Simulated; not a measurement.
# Rh6Nd2Al2, a composed functional: a self-consistent calculation at fixed positions

Program: an electronic-structure code (development build), plane waves with its own PAW datasets. The cell is a known structure type with other elements put in, at an estimated volume. It was generated, and needn't be a real material.

## Input

Lengths are in Å, energies in eV and positions fractional. Keys for the starting density, mixing and convergence are left out.

```yaml
crystal:
  lattice:
    - [2.892001, 1.669702, 4.692905]
    - [-2.892001, 1.669702, 4.692905]
    - [0.0, -3.339394, 4.692905]
  atoms:
    - { symbol: Rh, position: [0.7943, 0.7057, 0.25] }
    - { symbol: Rh, position: [0.25, 0.7943, 0.7057] }
    - { symbol: Rh, position: [0.7057, 0.25, 0.7943] }
    - { symbol: Rh, position: [0.2057, 0.2943, 0.75] }
    - { symbol: Rh, position: [0.75, 0.2057, 0.2943] }
    - { symbol: Rh, position: [0.2943, 0.75, 0.2057] }
    - { symbol: Nd, position: [0.25, 0.25, 0.25] }
    - { symbol: Nd, position: [0.75, 0.75, 0.75] }
    - { symbol: Al, position: [0.0, 0.0, 0.0] }
    - { symbol: Al, position: [0.5, 0.5, 0.5] }
kpoints:
  mp_grid: { grid: [4, 4, 4], shift: [0.0, 0.0, 0.0] }
magnetization:
  spin_polarized: false
scf:
  occupations: { method: fermi_dirac }
  lower_state_search: standard
hamiltonian:
  pseudopotentials: { kind: paw }
  xc: { exchange: r2scan, correlation: pbe }
basis:
  ecutwfc: 500
```

## Result

- Free energy: -54248.1265 eV per cell, -5424.8126 eV per atom (its zero depends on the PAW datasets)
- Energy extrapolated to zero smearing: -54247.7868 eV per cell
- Valence electrons: 136
- k-points at the start of the run: 13
- Spin: not polarised

Electrons near each atom are the smooth valence density's integral over a sphere (radii in Å: Rh 1.40, Nd 1.40, Al 1.40). The spheres may overlap, only waves up to 11 Å⁻¹ are summed, and the values aren't ionic charges.

| Atom | Electrons |
|---|---|
| Rh 1 | 16.98 |
| Rh 2 | 16.98 |
| Rh 3 | 16.98 |
| Rh 4 | 16.98 |
| Rh 5 | 16.98 |
| Rh 6 | 16.98 |
| Nd 7 | 11.90 |
| Nd 8 | 11.90 |
| Al 9 | 6.01 |
| Al 10 | 6.01 |

Long-wave Fourier components of the smooth valence density, as its integral over the cell times exp(-iG·r), in electrons:

| h k l | d, Å | Re | Im |
|---|---|---|---|
| 0 1 1 | 4.081 | 9.02 | 0.00 |
| 1 0 1 | 4.081 | 9.02 | 0.00 |
| 1 1 0 | 4.081 | 9.02 | 0.00 |
| 1 -1 0 | 2.892 | -9.09 | 0.00 |
| 0 1 -1 | 2.892 | -9.09 | 0.00 |
| 1 0 -1 | 2.892 | -9.09 | 0.00 |
| 2 1 1 | 2.880 | -5.94 | 0.00 |
| 1 1 2 | 2.880 | -5.94 | 0.00 |
| 1 2 1 | 2.880 | -5.94 | 0.00 |
| 1 0 2 | 2.462 | -19.2 | 0.00 |
| 2 0 1 | 2.462 | 19.2 | 0.00 |
| 0 1 2 | 2.462 | 19.2 | 0.00 |
| 0 2 1 | 2.462 | -19.2 | 0.00 |
| 2 1 0 | 2.462 | -19.2 | 0.00 |

This state isn't known to be the ground state.
